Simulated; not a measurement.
# Ba4Ir4, PBE with spin-orbit coupling: a self-consistent calculation at fixed positions

Program: an electronic-structure code (development build), plane waves with its own PAW datasets. The cell is a known structure type with other elements put in, then strained and with its atoms displaced. It was generated, and needn't be a real material.

## Input

Lengths are in Å, energies in eV and positions fractional. Keys for the starting density, mixing and convergence are left out.

```yaml
crystal:
  lattice:
    - [8.140868, 0.04316, 0.105226]
    - [0.025545, 4.861021, 0.014116]
    - [0.080745, 0.018301, 6.203216]
  atoms:
    - { symbol: Ba, position: [0.214671, 0.183435, 0.670518] }
    - { symbol: Ba, position: [0.326605, 0.754737, 0.070312] }
    - { symbol: Ba, position: [0.659457, 0.274192, 0.890512] }
    - { symbol: Ba, position: [0.844436, 0.647709, 0.378684] }
    - { symbol: Ir, position: [0.050338, 0.213074, 0.118781], spin: 1, spin_axis: [0.01302, 0.00295, 0.99991] }
    - { symbol: Ir, position: [0.468228, 0.780472, 0.616357], spin: 1, spin_axis: [0.01302, 0.00295, 0.99991] }
    - { symbol: Ir, position: [0.519173, 0.258409, 0.437401], spin: 1, spin_axis: [0.01302, 0.00295, 0.99991] }
    - { symbol: Ir, position: [0.914688, 0.775457, 0.87434], spin: 1, spin_axis: [0.01302, 0.00295, 0.99991] }
kpoints:
  mp_grid: { grid: [3, 4, 3], shift: [0.5, 0.5, 0.5] }
magnetization:
  noncollinear: true
  spin_orbit: true
scf:
  occupations: { method: fermi_dirac }
hamiltonian:
  pseudopotentials: { kind: paw_fr }
  xc: pbe
basis:
  ecutwfc: 420
```

## Result

- Free energy: -71683.3596 eV per cell, -8960.4199 eV per atom (its zero depends on the PAW datasets)
- Energy extrapolated to zero smearing: -71683.1793 eV per cell
- Valence electrons: 108
- k-points at the start of the run: 36
- Spin: spinor wavefunctions
- Total spin moment of the cell: about (-0.1, -0.5, -0.3) μB

Electrons near each atom are the smooth valence density's integral over a sphere (radii in Å: Ba 1.40, Ir 1.40). The spheres may overlap, only waves up to 11 Å⁻¹ are summed, and the values aren't ionic charges. The spin moments are the program's own, under a smooth weight round each atom that overlaps its neighbours', so an atom can show some of a neighbour's spin and they needn't add up to the total.

| Atom | Electrons | Spin moment (x, y, z), μB |
|---|---|---|
| Ba 1 | 7.53 | 0.00, 0.00, 0.00 |
| Ba 2 | 7.44 | 0.00, 0.00, 0.00 |
| Ba 3 | 7.45 | 0.00, 0.00, 0.00 |
| Ba 4 | 7.41 | 0.00, -0.01, 0.00 |
| Ir 5 | 15.71 | -0.04, -0.17, -0.11 |
| Ir 6 | 15.88 | -0.01, -0.02, -0.01 |
| Ir 7 | 15.83 | 0.00, -0.02, -0.01 |
| Ir 8 | 15.69 | -0.05, -0.17, -0.10 |

Long-wave Fourier components of the smooth valence density, as its integral over the cell times exp(-iG·r), in electrons:

| h k l | d, Å | Re | Im |
|---|---|---|---|
| 1 0 0 | 8.139 | -4.37 | 0.31 |
| 0 0 1 | 6.202 | 0.11 | 7.74 |
| 1 0 1 | 4.995 | 30.3 | -5.99 |
| 1 0 -1 | 4.872 | 34.6 | 7.02 |
| 0 1 0 | 4.861 | 5.35 | -0.70 |
| 1 1 0 | 4.192 | -3.60 | -5.10 |
| 1 -1 0 | 4.154 | 7.32 | -7.27 |
| 2 0 0 | 4.069 | 27.9 | 7.70 |
| 0 1 1 | 3.836 | -14.4 | 6.72 |
| 0 1 -1 | 3.815 | 20.4 | -2.45 |
| 1 1 1 | 3.503 | 2.64 | -4.16 |
| 1 -1 1 | 3.465 | 6.11 | 7.39 |
| 1 1 -1 | 3.444 | 8.80 | 0.21 |
| 2 0 1 | 3.443 | -14.9 | -2.55 |

This state isn't known to be the ground state.
